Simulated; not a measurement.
# Ba2Sb8Os4, PBE: a self-consistent calculation at fixed positions

Program: an electronic-structure code (development build), plane waves with its own PAW datasets. The cell is a known structure type with other elements put in, then strained and with its atoms displaced. It was generated, and needn't be a real material.

## Input

Lengths are in Å, energies in eV and positions fractional. Keys for the starting density, mixing and convergence are left out.

```yaml
crystal:
  lattice:
    - [7.947041, -0.004461, -0.011503]
    - [-0.004461, 7.949855, -0.042715]
    - [-0.009067, -0.033671, 6.230464]
  atoms:
    - { symbol: Ba, position: [0.254983, 0.242595, 0.997535] }
    - { symbol: Ba, position: [0.751474, 0.749399, 0.999471] }
    - { symbol: Sb, position: [0.916307, 0.070623, 0.765415] }
    - { symbol: Sb, position: [0.418175, 0.927039, 0.74622] }
    - { symbol: Sb, position: [0.583143, 0.414551, 0.761146] }
    - { symbol: Sb, position: [0.084159, 0.585144, 0.730185] }
    - { symbol: Sb, position: [0.924201, 0.417475, 0.252722] }
    - { symbol: Sb, position: [0.418454, 0.579691, 0.247689] }
    - { symbol: Sb, position: [0.57599, 0.081175, 0.250523] }
    - { symbol: Sb, position: [0.091577, 0.915737, 0.24969] }
    - { symbol: Os, position: [0.743595, 0.260587, 0.014438] }
    - { symbol: Os, position: [0.243935, 0.748576, 0.997994] }
    - { symbol: Os, position: [0.761594, 0.238903, 0.504196] }
    - { symbol: Os, position: [0.25336, 0.745986, 0.491548] }
kpoints:
  mp_grid: { grid: [3, 3, 3], shift: [0.5, 0.0, 0.5] }
magnetization:
  spin_polarized: false
scf:
  occupations: { method: fermi_dirac }
  lower_state_search: "off"
hamiltonian:
  pseudopotentials: { kind: paw }
  xc: pbe
basis:
  ecutwfc: 420
```

## Result

- Free energy: -109307.1578 eV per cell, -7807.6541 eV per atom (its zero depends on the PAW datasets)
- Energy extrapolated to zero smearing: -109307.0084 eV per cell
- Valence electrons: 204
- k-points at the start of the run: 14
- Spin: not polarised

Electrons near each atom are the smooth valence density's integral over a sphere (radii in Å: Ba 1.40, Sb 1.40, Os 1.40). The spheres may overlap, only waves up to 11 Å⁻¹ are summed, and the values aren't ionic charges.

| Atom | Electrons |
|---|---|
| Ba 1 | 7.48 |
| Ba 2 | 7.46 |
| Sb 3 | 13.36 |
| Sb 4 | 13.33 |
| Sb 5 | 13.43 |
| Sb 6 | 13.46 |
| Sb 7 | 13.43 |
| Sb 8 | 13.43 |
| Sb 9 | 13.40 |
| Sb 10 | 13.52 |
| Os 11 | 15.23 |
| Os 12 | 15.18 |
| Os 13 | 15.06 |
| Os 14 | 15.27 |

Long-wave Fourier components of the smooth valence density, as its integral over the cell times exp(-iG·r), in electrons:

| h k l | d, Å | Re | Im |
|---|---|---|---|
| 0 1 0 | 7.949 | 0.87 | 0.24 |
| 1 0 0 | 7.947 | -0.03 | -1.57 |
| 0 0 1 | 6.230 | 15.2 | -1.49 |
| 1 -1 0 | 5.623 | -64.6 | -1.76 |
| 1 1 0 | 5.617 | 63.3 | 1.56 |
| 0 1 -1 | 4.929 | 0.45 | -2.78 |
| 1 0 -1 | 4.910 | -0.78 | 1.39 |
| 1 0 1 | 4.896 | -2.95 | 1.90 |
| 0 1 1 | 4.878 | -0.24 | -0.28 |
| 1 1 -1 | 4.192 | -6.07 | 0.33 |
| 1 -1 1 | 4.186 | 14.6 | -1.75 |
| 1 -1 -1 | 4.163 | 13.1 | -6.25 |
| 1 1 1 | 4.152 | -9.92 | -1.48 |
| 0 2 0 | 3.975 | -9.66 | -0.74 |

This state isn't known to be the ground state.
